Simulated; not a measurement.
# NbCrF6, a composed functional: a self-consistent calculation at fixed positions

Program: an electronic-structure code (development build), plane waves with its own PAW datasets. The cell is a slab in vacuum. It was generated, and needn't be a real material.

## Input

Lengths are in Å, energies in eV and positions fractional. Keys for the starting density, mixing and convergence are left out.

```yaml
crystal:
  lattice:
    - [5.765319, 0.0, 0.0]
    - [2.70339, -4.800642, 0.0]
    - [0.0, 0.0, 20.27497532]
  atoms:
    - { symbol: Nb, position: [0.70553, 0.852599, 0.52009245], spin: 1.0 }
    - { symbol: Cr, position: [0.422467, 0.470575, 0.41923602], spin: 3.0 }
    - { symbol: F, position: [0.815239, 0.003259, 0.57973623], spin: 0.0 }
    - { symbol: F, position: [0.88163, 0.476937, 0.57758838], spin: 0.0 }
    - { symbol: F, position: [0.589465, 0.662546, 0.47638224], spin: 0.0 }
    - { symbol: F, position: [0.575287, 0.158451, 0.46832611], spin: 0.0 }
    - { symbol: F, position: [0.415438, 0.953659, 0.58076398], spin: 0.0 }
    - { symbol: F, position: [0.07573, 0.685624, 0.48953096], spin: 0.0 }
kpoints:
  mp_grid: { grid: [4, 4, 1], shift: [0.0, 0.0, 0.0] }
magnetization:
  spin_polarized: true
scf:
  occupations: { method: fermi_dirac }
hamiltonian:
  pseudopotentials: { kind: paw }
  xc: { exchange: r2scan, correlation: pbesol }
efield:
  axis: 3
  dipole_correction: true
basis:
  ecutwfc: 500
```

## Result

- Free energy: -12826.0655 eV per cell, -1603.2582 eV per atom (its zero depends on the PAW datasets)
- Energy extrapolated to zero smearing: -12826.0629 eV per cell
- Valence electrons: 69
- k-points at the start of the run: 10
- Spin: collinear
- Total spin moment of the cell: about 5.0 μB

Electrons near each atom are the smooth valence density's integral over a sphere (radii in Å: Nb 1.40, Cr 1.40, F 0.96). The spheres may overlap, only waves up to 11 Å⁻¹ are summed, and the values aren't ionic charges. The spin moments are the program's own, from other spheres that don't overlap.

| Atom | Electrons | Spin moment, μB |
|---|---|---|
| Nb 1 | 12.98 | 0.02 |
| Cr 2 | 13.31 | 3.13 |
| F 3 | 6.82 | 0.00 |
| F 4 | 6.68 | -0.01 |
| F 5 | 6.94 | 0.02 |
| F 6 | 6.94 | 0.00 |
| F 7 | 6.72 | 0.00 |
| F 8 | 6.78 | 0.02 |

Long-wave Fourier components of the smooth valence density, as its integral over the cell times exp(-iG·r), in electrons:

| h k l | d, Å | Re | Im |
|---|---|---|---|
| 0 0 1 | 20.275 | -63.7 | 2.25 |
| 0 0 2 | 10.137 | 49.4 | -3.74 |
| 0 0 3 | 6.758 | -30.2 | 3.81 |
| 0 0 4 | 5.069 | 11.2 | -2.07 |
| 1 0 0 | 5.024 | -16.6 | 14.2 |
| 1 0 1 | 4.876 | 8.95 | -6.64 |
| 1 0 -1 | 4.876 | 21.2 | -20.8 |
| 1 1 0 | 4.861 | -5.82 | 13.0 |
| 0 1 0 | 4.801 | -2.21 | 11.9 |
| 1 1 1 | 4.727 | 11.8 | -20.4 |
| 1 1 -1 | 4.727 | 0.30 | -4.28 |
| 0 1 1 | 4.671 | -0.72 | -2.73 |
| 0 1 -1 | 4.671 | 4.00 | -21.2 |
| 1 0 2 | 4.501 | -0.53 | 0.03 |

This state isn't known to be the ground state.
